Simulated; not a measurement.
# Mn2Al2As2, PBE: a self-consistent calculation at fixed positions

Program: an electronic-structure code (development build), plane waves with its own PAW datasets. The cell is a known structure type with other elements put in, at an estimated volume. It was generated, and needn't be a real material.

## Input

Lengths are in Å, energies in eV and positions fractional. Keys for the starting density, mixing and convergence are left out.

```yaml
crystal:
  lattice:
    - [3.788655, 0.0, 0.0]
    - [0.0, 3.788655, 0.0]
    - [0.0, 0.0, 6.599101]
  atoms:
    - { symbol: Mn, position: [0.0, 0.5, 0.351] }
    - { symbol: Mn, position: [0.5, 0.0, 0.649] }
    - { symbol: Al, position: [0.0, 0.0, 0.0] }
    - { symbol: Al, position: [0.5, 0.5, 0.0] }
    - { symbol: As, position: [0.0, 0.5, 0.727] }
    - { symbol: As, position: [0.5, 0.0, 0.273] }
kpoints:
  mp_grid: { grid: [5, 5, 3], shift: [0.5, 0.5, 0.5] }
magnetization:
  spin_polarized: false
scf:
  occupations: { method: fermi_dirac, width: 0.0353 }
  lower_state_search: "off"
hamiltonian:
  pseudopotentials: { kind: paw }
  xc: pbe
basis:
  ecutwfc: 420
```

## Result

- Free energy: -18582.1726 eV per cell, -3097.0288 eV per atom (its zero depends on the PAW datasets)
- Energy extrapolated to zero smearing: -18582.1439 eV per cell
- Valence electrons: 66
- k-points at the start of the run: 12
- Spin: not polarised

Electrons near each atom are the smooth valence density's integral over a sphere (radii in Å: Mn 1.40, Al 1.40, As 1.40). The spheres may overlap, only waves up to 11 Å⁻¹ are summed, and the values aren't ionic charges.

| Atom | Electrons |
|---|---|
| Mn 1 | 14.31 |
| Mn 2 | 14.31 |
| Al 3 | 2.33 |
| Al 4 | 2.33 |
| As 5 | 14.28 |
| As 6 | 14.28 |

Long-wave Fourier components of the smooth valence density, as its integral over the cell times exp(-iG·r), in electrons:

| h k l | d, Å | Re | Im |
|---|---|---|---|
| 0 0 1 | 6.599 | -16.0 | 0.00 |
| 0 0 2 | 3.300 | -25.5 | 0.00 |
| 0 1 1 | 3.286 | 0.00 | -3.30 |
| 0 1 -1 | 3.286 | 0.00 | 3.30 |
| 1 0 1 | 3.286 | 0.00 | 3.30 |
| 1 0 -1 | 3.286 | 0.00 | -3.30 |
| 1 1 0 | 2.679 | -37.4 | 0.00 |
| 1 -1 0 | 2.679 | -37.4 | 0.00 |
| 0 1 2 | 2.488 | 0.00 | -12.4 |
| 0 1 -2 | 2.488 | 0.00 | 12.4 |
| 1 0 2 | 2.488 | 0.00 | 12.4 |
| 1 0 -2 | 2.488 | 0.00 | -12.4 |
| 1 1 1 | 2.482 | 13.4 | 0.00 |
| 1 1 -1 | 2.482 | 13.4 | 0.00 |

This state isn't known to be the ground state.
